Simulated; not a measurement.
# NiF2, r2SCAN: a self-consistent calculation at fixed positions

Program: an electronic-structure code (development build), plane waves with its own PAW datasets. The system is an isolated atom, molecule or cluster in a periodic box.

## Input

Lengths are in Å, energies in eV and positions fractional. Keys for the starting density, mixing and convergence are left out.

```yaml
crystal:
  lattice:
    - [13.530487, 0.0, 0.0]
    - [0.0, 12.945568, 0.0]
    - [0.0, 0.0, 13.743818]
  atoms:
    - { symbol: Ni, position: [0.504149968, 0.502011991, 0.484960623], spin: 2 }
    - { symbol: F, position: [0.418902017, 0.562170777, 0.58760018] }
    - { symbol: F, position: [0.581097983, 0.437829223, 0.41239982] }
kpoints:
  mp_grid: { grid: [1, 1, 1], shift: [0.0, 0.0, 0.0] }
magnetization:
  spin_polarized: true
scf:
  occupations: { method: cold, width: 0.128 }
hamiltonian:
  pseudopotentials: { kind: paw }
  xc: r2scan
basis:
  ecutwfc: 500
```

## Result

- Free energy: -7461.8140 eV per cell, -2487.2713 eV per atom (its zero depends on the PAW datasets)
- Energy extrapolated to zero smearing: -7461.8140 eV per cell
- Valence electrons: 32
- k-points at the start of the run: 1
- Spin: collinear
- Total spin moment of the cell: about 2.0 μB

Electrons near each atom are the smooth valence density's integral over a sphere (radii in Å: Ni 1.38, F 0.96). The spheres may overlap, only waves up to 11 Å⁻¹ are summed, and the values aren't ionic charges. The spin moments are the program's own, from other spheres that don't overlap.

| Atom | Electrons | Spin moment, μB |
|---|---|---|
| Ni 1 | 17.66 | 1.53 |
| F 2 | 6.61 | 0.13 |
| F 3 | 6.75 | 0.17 |

Long-wave Fourier components of the smooth valence density, as its integral over the cell times exp(-iG·r), in electrons:

| h k l | d, Å | Re | Im |
|---|---|---|---|
| 0 0 1 | 13.744 | -29.3 | -1.56 |
| 1 0 0 | 13.530 | -29.7 | 0.40 |
| 0 1 0 | 12.946 | -30.4 | 0.24 |
| 1 0 1 | 9.642 | 31.0 | 1.14 |
| 1 0 -1 | 9.642 | 23.6 | -1.94 |
| 0 1 1 | 9.424 | 25.1 | 1.30 |
| 0 1 -1 | 9.424 | 30.8 | -1.77 |
| 1 1 0 | 9.354 | 30.9 | -0.64 |
| 1 -1 0 | 9.354 | 25.6 | -0.17 |
| 1 1 1 | 7.733 | -29.3 | -0.89 |
| 1 1 -1 | 7.733 | -27.4 | 2.14 |
| 1 -1 1 | 7.733 | -29.7 | -1.36 |
| 1 -1 -1 | 7.733 | -18.1 | 1.70 |
| 0 0 2 | 6.872 | 22.3 | 3.00 |

This state isn't known to be the ground state.
